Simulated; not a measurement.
# O2Au6Rb4, PBE: a self-consistent calculation at fixed positions

Program: an electronic-structure code (development build), plane waves with its own PAW datasets. The cell is a known structure type with other elements put in, then strained and with its atoms displaced. It was generated, and needn't be a real material.

## Input

Lengths are in Å, energies in eV and positions fractional. Keys for the starting density, mixing and convergence are left out.

```yaml
crystal:
  lattice:
    - [5.571231, -0.01179, -0.008581]
    - [-0.014043, 6.621601, -0.041551]
    - [-0.013713, -0.055746, 8.877805]
  atoms:
    - { symbol: O, position: [0.160783, 0.519313, 0.581595] }
    - { symbol: O, position: [0.813813, 0.457263, 0.42912] }
    - { symbol: Au, position: [0.267669, 0.200765, 0.811623] }
    - { symbol: Au, position: [0.231054, 0.785783, 0.812847] }
    - { symbol: Au, position: [0.740533, 0.794086, 0.190274] }
    - { symbol: Au, position: [0.720389, 0.18746, 0.185688] }
    - { symbol: Au, position: [0.011787, 0.983691, 0.993343] }
    - { symbol: Au, position: [0.466767, 0.017752, 0.014289] }
    - { symbol: Rb, position: [0.28529, 0.939141, 0.328831] }
    - { symbol: Rb, position: [0.739327, 0.003321, 0.622749] }
    - { symbol: Rb, position: [0.248895, 0.499911, 0.127113] }
    - { symbol: Rb, position: [0.748883, 0.514304, 0.872062] }
kpoints:
  mp_grid: { grid: [3, 3, 2], shift: [0.0, 0.0, 0.5] }
magnetization:
  spin_polarized: false
scf:
  occupations: { method: fermi_dirac }
  lower_state_search: "off"
hamiltonian:
  pseudopotentials: { kind: paw }
  xc: pbe
basis:
  ecutwfc: 420
```

## Result

- Free energy: -93091.9889 eV per cell, -7757.6657 eV per atom (its zero depends on the PAW datasets)
- Energy extrapolated to zero smearing: -93091.9148 eV per cell
- Valence electrons: 162
- k-points at the start of the run: 9
- Spin: not polarised

Electrons near each atom are the smooth valence density's integral over a sphere (radii in Å: O 0.95, Au 1.40, Rb 1.40). The spheres may overlap, only waves up to 11 Å⁻¹ are summed, and the values aren't ionic charges.

| Atom | Electrons |
|---|---|
| O 1 | 5.22 |
| O 2 | 5.22 |
| Au 3 | 17.95 |
| Au 4 | 17.96 |
| Au 5 | 17.93 |
| Au 6 | 18.02 |
| Au 7 | 18.18 |
| Au 8 | 18.30 |
| Rb 9 | 7.52 |
| Rb 10 | 7.45 |
| Rb 11 | 7.49 |
| Rb 12 | 7.48 |

Long-wave Fourier components of the smooth valence density, as its integral over the cell times exp(-iG·r), in electrons:

| h k l | d, Å | Re | Im |
|---|---|---|---|
| 0 0 1 | 8.877 | 54.0 | -1.97 |
| 0 1 0 | 6.621 | 42.1 | 3.28 |
| 1 0 0 | 5.571 | -0.35 | -4.12 |
| 0 1 -1 | 5.340 | 31.1 | 3.96 |
| 0 1 1 | 5.276 | 33.3 | -3.84 |
| 1 0 -1 | 4.726 | -46.9 | -13.5 |
| 1 0 1 | 4.712 | 37.8 | 0.45 |
| 0 0 2 | 4.439 | -10.2 | -2.77 |
| 1 -1 0 | 4.272 | -10.3 | -9.43 |
| 1 1 0 | 4.254 | -4.58 | 5.46 |
| 1 -1 1 | 3.858 | 20.3 | -5.31 |
| 1 1 -1 | 3.852 | -6.74 | -1.15 |
| 1 -1 -1 | 3.841 | -5.25 | -13.8 |
| 1 1 1 | 3.821 | 10.2 | 2.75 |

This state isn't known to be the ground state.
